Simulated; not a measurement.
# Fe4C4O12, PBE +U: a self-consistent calculation at fixed positions

Program: an electronic-structure code (development build), plane waves with its own PAW datasets. The cell matches entry 9015056 of the Crystallography Open Database, at 1.000 times its volume per atom.

## Input

Lengths are in Å, energies in eV and positions fractional. Keys for the starting density, mixing and convergence are left out.

```yaml
crystal:
  lattice:
    - [0.0, 2.51406898, 8.35903239]
    - [-2.17724797, -1.25703449, 8.35903239]
    - [2.17724797, -1.25703449, 8.35903239]
  atoms:
    - { symbol: Fe, position: [0.0, 0.0, 0.0] }
    - { symbol: Fe, position: [0.5, 0.5, 0.5] }
    - { symbol: Fe, position: [0.25, 0.25, 0.25] }
    - { symbol: Fe, position: [0.75, 0.75, 0.75] }
    - { symbol: C, position: [0.125, 0.125, 0.125] }
    - { symbol: C, position: [0.625, 0.625, 0.625] }
    - { symbol: C, position: [0.375, 0.375, 0.375] }
    - { symbol: C, position: [0.875, 0.875, 0.875] }
    - { symbol: O, position: [0.125, 0.8352, 0.4148] }
    - { symbol: O, position: [0.625, 0.3352, 0.9148] }
    - { symbol: O, position: [0.4148, 0.125, 0.8352] }
    - { symbol: O, position: [0.9148, 0.625, 0.3352] }
    - { symbol: O, position: [0.3352, 0.9148, 0.625] }
    - { symbol: O, position: [0.8352, 0.4148, 0.125] }
    - { symbol: O, position: [0.375, 0.6648, 0.0852] }
    - { symbol: O, position: [0.875, 0.1648, 0.5852] }
    - { symbol: O, position: [0.0852, 0.375, 0.6648] }
    - { symbol: O, position: [0.5852, 0.875, 0.1648] }
    - { symbol: O, position: [0.1648, 0.5852, 0.875] }
    - { symbol: O, position: [0.6648, 0.0852, 0.375] }
kpoints:
  mp_grid: { grid: [5, 5, 5], shift: [0.5, 0.5, 0.5] }
magnetization:
  spin_polarized: false
scf:
  occupations: { method: fermi_dirac }
hamiltonian:
  pseudopotentials: { kind: paw }
  xc: pbe
  hubbard:
    projectors: all-electron-ortho-atomic
    sites: [{ species: Fe, l: d, u_eff: 6.3 }]
basis:
  ecutwfc: 420
```

## Result

- Free energy: -25710.9949 eV per cell, -1285.5497 eV per atom (its zero depends on the PAW datasets)
- Energy extrapolated to zero smearing: -25710.9949 eV per cell
- Valence electrons: 152
- k-points at the start of the run: 19
- Spin: not polarised

Electrons near each atom are the smooth valence density's integral over a sphere (radii in Å: Fe 1.40, C 1.06, O 0.95). The spheres may overlap, only waves up to 11 Å⁻¹ are summed, and the values aren't ionic charges.

| Atom | Electrons |
|---|---|
| Fe 1 | 17.53 |
| Fe 2 | 17.53 |
| Fe 3 | 17.53 |
| Fe 4 | 17.53 |
| C 5 | 6.31 |
| C 6 | 6.31 |
| C 7 | 6.31 |
| C 8 | 6.31 |
| O 9 | 6.16 |
| O 10 | 6.16 |
| O 11 | 6.16 |
| O 12 | 6.16 |
| O 13 | 6.16 |
| O 14 | 6.16 |
| O 15 | 6.16 |
| O 16 | 6.16 |
| O 17 | 6.16 |
| O 18 | 6.16 |
| O 19 | 6.16 |
| O 20 | 6.16 |

Eigenvalues of the Hubbard occupation matrices (for one spin):

- Fe 1 3d: 0.18 0.18 0.98 0.98 0.98
- Fe 2 3d: 0.18 0.18 0.98 0.98 0.98
- Fe 3 3d: 0.18 0.18 0.98 0.98 0.98
- Fe 4 3d: 0.18 0.18 0.98 0.98 0.98

Long-wave Fourier components of the smooth valence density, as its integral over the cell times exp(-iG·r), in electrons:

| h k l | d, Å | Re | Im |
|---|---|---|---|
| 2 1 1 | 3.232 | 29.4 | 0.00 |
| 1 1 2 | 3.232 | 29.4 | 0.00 |
| 1 2 1 | 3.232 | 29.4 | 0.00 |
| 3 2 3 | 2.411 | 53.5 | 0.00 |
| 3 3 2 | 2.411 | 53.5 | 0.00 |
| 2 3 3 | 2.411 | 53.5 | 0.00 |
| 1 0 -1 | 2.177 | 23.2 | 0.00 |
| 1 -1 0 | 2.177 | 23.2 | 0.00 |
| 0 1 -1 | 2.177 | 23.2 | 0.00 |
| 4 4 4 | 2.090 | -8.48 | 0.00 |
| 3 1 2 | 1.931 | 28.1 | 0.00 |
| 3 2 1 | 1.931 | -28.1 | 0.00 |
| 2 3 1 | 1.931 | 28.1 | 0.00 |
| 1 2 3 | 1.931 | 28.1 | 0.00 |

This state isn't known to be the ground state.
